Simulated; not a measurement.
# Ba4Te2O2, PBE: a self-consistent calculation at fixed positions

Program: an electronic-structure code (development build), plane waves with its own PAW datasets. The cell is disordered. It was generated, and needn't be a real material.

## Input

Lengths are in Å, energies in eV and positions fractional. Keys for the starting density, mixing and convergence are left out.

```yaml
crystal:
  lattice:
    - [6.520482, -1.045804, -0.319468]
    - [0.169726, 6.554551, 0.327047]
    - [1.272307, -0.783962, 6.118346]
  atoms:
    - { symbol: Ba, position: [0.270394, 0.104062, 0.622444] }
    - { symbol: Ba, position: [0.828718, 0.343968, 0.961427] }
    - { symbol: Ba, position: [0.410085, 0.653946, 0.877722] }
    - { symbol: Ba, position: [0.086339, 0.56731, 0.429428] }
    - { symbol: Te, position: [0.76796, 0.041622, 0.526144] }
    - { symbol: Te, position: [0.328371, 0.214937, 0.121135] }
    - { symbol: O, position: [0.647752, 0.43616, 0.500345] }
    - { symbol: O, position: [0.852546, 0.760168, 0.798718] }
kpoints:
  mp_grid: { grid: [3, 3, 3], shift: [0.5, 0.5, 0.0] }
magnetization:
  spin_polarized: false
scf:
  occupations: { method: fermi_dirac }
  lower_state_search: "off"
hamiltonian:
  pseudopotentials: { kind: paw }
  xc: pbe
basis:
  ecutwfc: 420
```

## Result

- Free energy: -38896.3368 eV per cell, -4862.0421 eV per atom (its zero depends on the PAW datasets)
- Energy extrapolated to zero smearing: -38896.2484 eV per cell
- Valence electrons: 84
- k-points at the start of the run: 14
- Spin: not polarised

Electrons near each atom are the smooth valence density's integral over a sphere (radii in Å: Ba 1.40, Te 1.40, O 0.95). The spheres may overlap, only waves up to 11 Å⁻¹ are summed, and the values aren't ionic charges.

| Atom | Electrons |
|---|---|
| Ba 1 | 7.44 |
| Ba 2 | 7.37 |
| Ba 3 | 7.37 |
| Ba 4 | 7.39 |
| Te 5 | 14.04 |
| Te 6 | 14.27 |
| O 7 | 5.38 |
| O 8 | 5.40 |

Long-wave Fourier components of the smooth valence density, as the integral over the cell of the density times exp(-iG·r), in electrons:

| h k l | d, Å | Re | Im |
|---|---|---|---|
| 0 1 0 | 6.497 | 2.36 | -15.6 |
| 1 0 0 | 6.462 | -2.35 | 2.19 |
| 0 0 1 | 6.197 | -7.26 | 7.16 |
| 1 -1 0 | 4.898 | 5.00 | -3.26 |
| 1 0 1 | 4.892 | -16.8 | -11.8 |
| 0 1 -1 | 4.597 | 2.96 | -5.56 |
| 0 1 1 | 4.379 | -20.1 | 0.07 |
| 1 1 0 | 4.320 | -6.30 | 8.94 |
| 1 -1 1 | 4.185 | 1.62 | -6.17 |
| 1 0 -1 | 4.145 | 4.15 | -15.5 |
| 1 1 1 | 3.680 | -3.78 | -4.00 |
| 1 -1 -1 | 3.572 | 9.90 | -6.94 |
| 1 1 -1 | 3.422 | -10.4 | -15.9 |
| 0 2 0 | 3.249 | -1.00 | -11.9 |

This state isn't known to be the ground state.
